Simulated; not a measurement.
# Zn8Sb8Ca4, a composed functional: a self-consistent calculation at fixed positions

Program: an electronic-structure code (development build), plane waves with its own PAW datasets. The cell is a crystal's, with a point defect. It was generated, and needn't be a real material.

## Input

Lengths are in Å, energies in eV and positions fractional. Keys for the starting density, mixing and convergence are left out.

```yaml
crystal:
  lattice:
    - [6.554402, 3.724827, -0.252347]
    - [-4.536439, 7.738625, 0.108864]
    - [-0.257802, -0.043205, 7.28451]
  atoms:
    - { symbol: Zn, position: [0.144457, 0.254965, 0.646894] }
    - { symbol: Zn, position: [0.185424, 0.752886, 0.613417] }
    - { symbol: Sb, position: [0.642352, 0.988064, 0.625759] }
    - { symbol: Zn, position: [0.66381, 0.493879, 0.64515] }
    - { symbol: Zn, position: [0.322319, 0.491867, 0.37944] }
    - { symbol: Zn, position: [0.311833, 0.001244, 0.380413] }
    - { symbol: Zn, position: [0.835166, 0.24353, 0.353747] }
    - { symbol: Zn, position: [0.83661, 0.757448, 0.358046] }
    - { symbol: Ca, position: [0.001709, 0.998184, 0.009328] }
    - { symbol: Ca, position: [0.98984, 0.501924, 0.986758] }
    - { symbol: Ca, position: [0.489555, 0.242889, 0.999799] }
    - { symbol: Ca, position: [0.508215, 0.755299, 0.019762] }
    - { symbol: Sb, position: [0.157221, 0.252724, 0.237086] }
    - { symbol: Sb, position: [0.169384, 0.743357, 0.232922] }
    - { symbol: Sb, position: [0.649313, 0.004768, 0.244538] }
    - { symbol: Sb, position: [0.68155, 0.507939, 0.255829] }
    - { symbol: Sb, position: [0.337158, 0.502188, 0.762081] }
    - { symbol: Zn, position: [0.336046, 0.014236, 0.73478] }
    - { symbol: Sb, position: [0.833097, 0.247214, 0.725544] }
    - { symbol: Sb, position: [0.847332, 0.758111, 0.745937] }
kpoints:
  mp_grid: { grid: [3, 2, 3], shift: [0.0, 0.0, 0.0] }
magnetization:
  spin_polarized: false
scf:
  occupations: { method: fermi_dirac }
  lower_state_search: "off"
hamiltonian:
  pseudopotentials: { kind: paw }
  xc:
    exchange: { pbe: { weight: 1.0, kappa: 0.658, mu: 0.1358 } }
    correlation: pbe
basis:
  ecutwfc: 420
```

## Result

- Free energy: -84685.5545 eV per cell, -4234.2777 eV per atom (its zero depends on the PAW datasets)
- Energy extrapolated to zero smearing: -84685.4785 eV per cell
- Valence electrons: 256
- k-points at the start of the run: 10
- Spin: not polarised

Electrons near each atom are the smooth valence density's integral over a sphere (radii in Å: Zn 1.40, Sb 1.40, Ca 1.40). The spheres may overlap, only waves up to 11 Å⁻¹ are summed, and the values aren't ionic charges.

| Atom | Electrons |
|---|---|
| Zn 1 | 11.24 |
| Zn 2 | 11.13 |
| Sb 3 | 13.23 |
| Zn 4 | 11.21 |
| Zn 5 | 11.15 |
| Zn 6 | 11.21 |
| Zn 7 | 11.29 |
| Zn 8 | 11.23 |
| Ca 9 | 8.46 |
| Ca 10 | 8.50 |
| Ca 11 | 8.45 |
| Ca 12 | 8.48 |
| Sb 13 | 13.27 |
| Sb 14 | 13.25 |
| Sb 15 | 13.31 |
| Sb 16 | 13.24 |
| Sb 17 | 13.23 |
| Zn 18 | 11.34 |
| Sb 19 | 13.34 |
| Sb 20 | 13.24 |

Long-wave Fourier components of the smooth valence density, as its integral over the cell times exp(-iG·r), in electrons:

| h k l | d, Å | Re | Im |
|---|---|---|---|
| 0 1 0 | 8.967 | 1.62 | -0.42 |
| 1 0 0 | 7.526 | 1.51 | 1.84 |
| 0 0 1 | 7.271 | -26.4 | -1.59 |
| 1 -1 0 | 5.800 | -2.74 | 4.06 |
| 1 1 0 | 5.730 | -3.31 | 0.55 |
| 0 1 1 | 5.715 | -0.95 | -1.54 |
| 0 1 -1 | 5.582 | -5.85 | 2.21 |
| 1 0 -1 | 5.413 | 2.32 | 1.48 |
| 1 0 1 | 5.063 | 0.48 | -2.93 |
| 1 -1 -1 | 4.690 | 5.89 | -2.57 |
| 1 1 -1 | 4.580 | 0.11 | 2.01 |
| 0 2 0 | 4.484 | -0.20 | 0.50 |
| 1 1 1 | 4.425 | -3.95 | 2.25 |
| 1 -1 1 | 4.393 | 2.99 | 0.30 |

This state isn't known to be the ground state.
